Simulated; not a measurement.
# Sb4S8Tl4, r2SCAN: a self-consistent calculation at fixed positions

Program: an electronic-structure code (development build), plane waves with its own PAW datasets. The cell is a known structure type with other elements put in, at an estimated volume. It was generated, and needn't be a real material.

## Input

Lengths are in Å, energies in eV and positions fractional. Keys for the starting density, mixing and convergence are left out.

```yaml
crystal:
  lattice:
    - [8.81128, 0.0, 0.0]
    - [0.0, 3.950948, 0.0]
    - [4.249733, 0.0, 11.433592]
  atoms:
    - { symbol: Sb, position: [0.581, 0.241, 0.6113] }
    - { symbol: Sb, position: [0.419, 0.741, 0.3887] }
    - { symbol: Sb, position: [0.1878, 0.246, 0.8875] }
    - { symbol: Sb, position: [0.8122, 0.746, 0.1125] }
    - { symbol: S, position: [0.6053, 0.249, 0.1184] }
    - { symbol: S, position: [0.3947, 0.749, 0.8816] }
    - { symbol: Tl, position: [0.0538, 0.2377, 0.6449] }
    - { symbol: Tl, position: [0.9462, 0.7377, 0.3551] }
    - { symbol: S, position: [0.6558, 0.241, 0.3949] }
    - { symbol: S, position: [0.3442, 0.741, 0.6051] }
    - { symbol: Tl, position: [0.6852, 0.25, 0.8595] }
    - { symbol: Tl, position: [0.3148, 0.75, 0.1405] }
    - { symbol: S, position: [0.2085, 0.245, 0.3921] }
    - { symbol: S, position: [0.7915, 0.745, 0.6079] }
    - { symbol: S, position: [0.0613, 0.242, 0.1041] }
    - { symbol: S, position: [0.9387, 0.742, 0.8959] }
kpoints:
  mp_grid: { grid: [2, 5, 2], shift: [0.0, 0.5, 0.0] }
magnetization:
  spin_polarized: false
scf:
  occupations: { method: fermi_dirac }
  lower_state_search: "off"
hamiltonian:
  pseudopotentials: { kind: paw }
  xc: r2scan
basis:
  ecutwfc: 500
```

## Result

- Free energy: -79083.4572 eV per cell, -4942.7161 eV per atom (its zero depends on the PAW datasets)
- Energy extrapolated to zero smearing: -79083.4570 eV per cell
- Valence electrons: 160
- k-points at the start of the run: 12
- Spin: not polarised

Electrons near each atom are the smooth valence density's integral over a sphere (radii in Å: Sb 1.40, S 1.32, Tl 1.40). The spheres may overlap, only waves up to 11 Å⁻¹ are summed, and the values aren't ionic charges.

| Atom | Electrons |
|---|---|
| Sb 1 | 12.88 |
| Sb 2 | 12.88 |
| Sb 3 | 12.89 |
| Sb 4 | 12.89 |
| S 5 | 5.26 |
| S 6 | 5.26 |
| Tl 7 | 11.19 |
| Tl 8 | 11.19 |
| S 9 | 5.29 |
| S 10 | 5.29 |
| Tl 11 | 11.19 |
| Tl 12 | 11.19 |
| S 13 | 5.26 |
| S 14 | 5.26 |
| S 15 | 5.29 |
| S 16 | 5.29 |

Long-wave Fourier components of the smooth valence density, as its integral over the cell times exp(-iG·r), in electrons:

| h k l | d, Å | Re | Im |
|---|---|---|---|
| 0 0 1 | 11.434 | -0.06 | 0.00 |
| 1 0 0 | 8.259 | -2.37 | 0.00 |
| 1 0 1 | 8.184 | 9.23 | 0.00 |
| 1 0 -1 | 5.804 | 11.7 | 0.00 |
| 1 0 2 | 5.726 | 7.95 | 0.00 |
| 0 0 2 | 5.717 | 6.40 | 0.00 |
| 2 0 1 | 4.405 | 2.13 | 0.00 |
| 2 0 0 | 4.130 | -4.52 | 0.00 |
| 2 0 2 | 4.092 | -5.22 | 0.00 |
| 1 0 -2 | 4.082 | -15.2 | 0.00 |
| 1 0 3 | 4.037 | 10.8 | 0.00 |
| 0 0 3 | 3.811 | -0.88 | 0.00 |
| 0 1 1 | 3.734 | 34.9 | 1.48 |
| 0 1 -1 | 3.734 | -34.9 | -1.48 |

This state isn't known to be the ground state.
